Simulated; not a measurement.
# Ni8As8, PBE: a self-consistent calculation at fixed positions

Program: an electronic-structure code (development build), plane waves with its own PAW datasets. The cell is strained, with displaced atoms. It was generated, and needn't be a real material.

## Input

Lengths are in Å, energies in eV and positions fractional. Keys for the starting density, mixing and convergence are left out.

```yaml
crystal:
  lattice:
    - [1.684829, 3.040986, -4.785703]
    - [-3.521872, 6.095007, -0.046611]
    - [1.727847, 2.990977, 4.770026]
  atoms:
    - { symbol: Ni, position: [0.005638, 0.996448, 0.996737] }
    - { symbol: Ni, position: [0.993838, 0.497757, 0.001523] }
    - { symbol: Ni, position: [0.495614, 0.002824, 0.50464] }
    - { symbol: Ni, position: [0.500217, 0.500162, 0.490951] }
    - { symbol: Ni, position: [0.245508, 0.995053, 0.750464] }
    - { symbol: Ni, position: [0.25586, 0.494118, 0.752516] }
    - { symbol: Ni, position: [0.746245, 0.999749, 0.242918] }
    - { symbol: Ni, position: [0.744564, 0.503949, 0.249351] }
    - { symbol: As, position: [0.039564, 0.16619, 0.293413] }
    - { symbol: As, position: [0.050118, 0.655787, 0.304139] }
    - { symbol: As, position: [0.552677, 0.160329, 0.802608] }
    - { symbol: As, position: [0.542137, 0.677006, 0.788339] }
    - { symbol: As, position: [0.467088, 0.332107, 0.214269] }
    - { symbol: As, position: [0.450921, 0.837349, 0.20657] }
    - { symbol: As, position: [0.958862, 0.336095, 0.712104] }
    - { symbol: As, position: [0.94829, 0.839714, 0.69964] }
kpoints:
  mp_grid: { grid: [4, 3, 4], shift: [0.0, 0.0, 0.0] }
magnetization:
  spin_polarized: false
scf:
  occupations: { method: fermi_dirac }
  lower_state_search: "off"
hamiltonian:
  pseudopotentials: { kind: paw }
  xc: pbe
basis:
  ecutwfc: 420
```

## Result

- Free energy: -85568.7747 eV per cell, -5348.0484 eV per atom (its zero depends on the PAW datasets)
- Energy extrapolated to zero smearing: -85568.6514 eV per cell
- Valence electrons: 264
- k-points at the start of the run: 26
- Spin: not polarised

Electrons near each atom are the smooth valence density's integral over a sphere (radii in Å: Ni 1.38, As 1.40). The spheres may overlap, only waves up to 11 Å⁻¹ are summed, and the values aren't ionic charges.

| Atom | Electrons |
|---|---|
| Ni 1 | 18.54 |
| Ni 2 | 18.47 |
| Ni 3 | 18.56 |
| Ni 4 | 18.53 |
| Ni 5 | 18.55 |
| Ni 6 | 18.45 |
| Ni 7 | 18.53 |
| Ni 8 | 18.52 |
| As 9 | 14.53 |
| As 10 | 14.54 |
| As 11 | 14.58 |
| As 12 | 14.57 |
| As 13 | 14.56 |
| As 14 | 14.59 |
| As 15 | 14.54 |
| As 16 | 14.54 |

Long-wave Fourier components of the smooth valence density, as the integral over the cell of the density times exp(-iG·r), in electrons:

| h k l | d, Å | Re | Im |
|---|---|---|---|
| 0 1 0 | 6.066 | 1.12 | 0.04 |
| 1 1 0 | 5.143 | 0.56 | -1.44 |
| 0 1 1 | 5.096 | 0.78 | 1.97 |
| 0 0 1 | 5.071 | -0.08 | -0.31 |
| 1 0 0 | 5.059 | -1.19 | 0.86 |
| 1 0 -1 | 4.777 | 0.19 | -0.45 |
| 1 1 -1 | 3.777 | -0.30 | 0.22 |
| 1 -1 -1 | 3.730 | 0.56 | -0.19 |
| 1 1 1 | 3.465 | -0.01 | -2.54 |
| 1 2 0 | 3.317 | 3.37 | -0.33 |
| 0 2 1 | 3.288 | -2.96 | 0.39 |
| 0 1 -1 | 3.268 | 2.27 | -3.78 |
| 1 -1 0 | 3.250 | -1.02 | 0.19 |
| 0 2 0 | 3.033 | 71.4 | 2.15 |

This state isn't known to be the ground state. Spin polarisation was switched off, and a magnetic state may lie much lower.
